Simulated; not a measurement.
# Ga4Ni2Y2, a composed functional: a self-consistent calculation at fixed positions

Program: an electronic-structure code (development build), plane waves with its own PAW datasets. The cell is a known structure type with other elements put in, then strained and with its atoms displaced. It was generated, and needn't be a real material.

## Input

Lengths are in Å, energies in eV and positions fractional. Keys for the starting density, mixing and convergence are left out.

```yaml
crystal:
  lattice:
    - [4.274179, 0.029915, 0.01051]
    - [2.077525, -8.176256, -0.067894]
    - [-0.010313, -0.03605, -4.116861]
  atoms:
    - { symbol: Ga, position: [0.454826, 0.11007, 0.826885] }
    - { symbol: Ga, position: [0.505603, 0.922791, 0.250949] }
    - { symbol: Ga, position: [0.685898, 0.528472, 0.800206] }
    - { symbol: Ga, position: [0.277424, 0.505194, 0.203071] }
    - { symbol: Ni, position: [0.254796, 0.368231, 0.751842] }
    - { symbol: Ni, position: [0.784731, 0.60114, 0.238889] }
    - { symbol: "Y", position: [0.104651, 0.794525, 0.744695] }
    - { symbol: "Y", position: [0.921455, 0.243033, 0.204373] }
kpoints:
  mp_grid: { grid: [4, 3, 5], shift: [0.0, 0.5, 0.0] }
magnetization:
  spin_polarized: false
scf:
  occupations: { method: fermi_dirac }
  lower_state_search: "off"
hamiltonian:
  pseudopotentials: { kind: paw }
  xc: { exchange: { b88: 0.57, rpbe: 0.43 }, correlation: pbesol }
basis:
  ecutwfc: 420
```

## Result

- Free energy: -34625.4898 eV per cell, -4328.1862 eV per atom (its zero depends on the PAW datasets)
- Energy extrapolated to zero smearing: -34625.4055 eV per cell
- Valence electrons: 110
- k-points at the start of the run: 31
- Spin: not polarised

Electrons near each atom are the smooth valence density's integral over a sphere (radii in Å: Ga 1.40, Ni 1.38, Y 1.40). The spheres may overlap, only waves up to 11 Å⁻¹ are summed, and the values aren't ionic charges.

| Atom | Electrons |
|---|---|
| Ga 1 | 12.42 |
| Ga 2 | 12.15 |
| Ga 3 | 12.82 |
| Ga 4 | 12.79 |
| Ni 5 | 18.09 |
| Ni 6 | 18.35 |
| Y 7 | 8.85 |
| Y 8 | 8.92 |

Long-wave Fourier components of the smooth valence density, as its integral over the cell times exp(-iG·r), in electrons:

| h k l | d, Å | Re | Im |
|---|---|---|---|
| 0 1 0 | 8.190 | -26.5 | -2.37 |
| 1 0 0 | 4.150 | -11.8 | -4.62 |
| 1 1 0 | 4.121 | -28.1 | -1.66 |
| 0 0 1 | 4.116 | 14.3 | -1.01 |
| 0 2 0 | 4.095 | 18.4 | -2.26 |
| 0 1 1 | 3.704 | 13.1 | -2.36 |
| 0 1 -1 | 3.652 | -19.8 | -5.50 |
| 1 -1 0 | 3.389 | 4.79 | -5.65 |
| 1 2 0 | 3.342 | 8.84 | 5.38 |
| 1 0 -1 | 2.936 | -22.4 | 4.58 |
| 0 2 1 | 2.929 | -6.74 | -15.1 |
| 1 1 -1 | 2.913 | 12.8 | -3.30 |
| 1 1 1 | 2.912 | -18.6 | 2.67 |
| 1 0 1 | 2.909 | 14.0 | -3.82 |

This state isn't known to be the ground state.
